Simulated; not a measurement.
# S5P2Tl2, a composed functional: a self-consistent calculation at fixed positions

Program: an electronic-structure code (development build), plane waves with its own PAW datasets. The cell is a crystal's, with a point defect. It was generated, and needn't be a real material.

## Input

Lengths are in Å, energies in eV and positions fractional. Keys for the starting density, mixing and convergence are left out.

```yaml
crystal:
  lattice:
    - [0.091678, 6.842493, -0.088004]
    - [3.949819, -3.426072, 4.6343]
    - [3.960409, 3.531585, -4.562985]
  atoms:
    - { symbol: S, position: [0.520624, 0.317997, 0.291764] }
    - { symbol: S, position: [0.50052, 0.697738, 0.692223] }
    - { symbol: P, position: [0.338041, 0.341715, 0.670572] }
    - { symbol: P, position: [0.654262, 0.648866, 0.341] }
    - { symbol: Tl, position: [0.999295, 0.745924, 0.74412] }
    - { symbol: Tl, position: [0.015467, 0.279418, 0.258266] }
    - { symbol: S, position: [0.473666, 0.222339, 0.769466] }
    - { symbol: S, position: [0.97534, 0.209691, 0.778145] }
    - { symbol: S, position: [0.0185, 0.78114, 0.226097] }
kpoints:
  mp_grid: { grid: [4, 3, 3], shift: [0.0, 0.5, 0.0] }
magnetization:
  spin_polarized: false
scf:
  occupations: { method: fermi_dirac, width: 0.1385 }
  lower_state_search: "off"
hamiltonian:
  pseudopotentials: { kind: paw }
  xc: { exchange: r2scan, correlation: pbe }
total_charge: 2
basis:
  ecutwfc: 500
```

## Result

- Free energy: -28971.6813 eV per cell, -3219.0757 eV per atom (its zero depends on the PAW datasets)
- Energy extrapolated to zero smearing: -28971.5351 eV per cell
- Valence electrons: 64
- k-points at the start of the run: 19
- Spin: not polarised

Electrons near each atom are the smooth valence density's integral over a sphere (radii in Å: S 1.32, P 1.39, Tl 1.40). The spheres may overlap, only waves up to 11 Å⁻¹ are summed, and the values aren't ionic charges.

| Atom | Electrons |
|---|---|
| S 1 | 5.44 |
| S 2 | 5.42 |
| P 3 | 5.40 |
| P 4 | 5.23 |
| Tl 5 | 11.04 |
| Tl 6 | 11.03 |
| S 7 | 5.35 |
| S 8 | 5.34 |
| S 9 | 5.29 |

Long-wave Fourier components of the smooth valence density, as its integral over the cell times exp(-iG·r), in electrons:

| h k l | d, Å | Re | Im |
|---|---|---|---|
| 0 1 0 | 6.026 | -7.02 | -4.62 |
| 0 0 1 | 5.917 | -5.48 | 4.89 |
| 1 -1 1 | 5.538 | 3.35 | -0.02 |
| 1 0 0 | 5.402 | 12.5 | -1.01 |
| 1 0 1 | 5.243 | 8.62 | -4.62 |
| 1 -1 0 | 5.105 | 9.08 | -4.69 |
| 0 1 -1 | 4.553 | 12.9 | -3.92 |
| 0 1 1 | 3.954 | -6.67 | 1.76 |
| 1 -2 1 | 3.452 | -3.08 | 3.45 |
| 1 -1 2 | 3.451 | -2.32 | 3.61 |
| 1 1 0 | 3.425 | -0.28 | 2.80 |
| 2 -1 1 | 3.420 | 16.2 | -0.80 |
| 1 0 -1 | 3.346 | 0.63 | 2.53 |
| 1 1 1 | 3.241 | -9.81 | 1.25 |

This state isn't known to be the ground state.
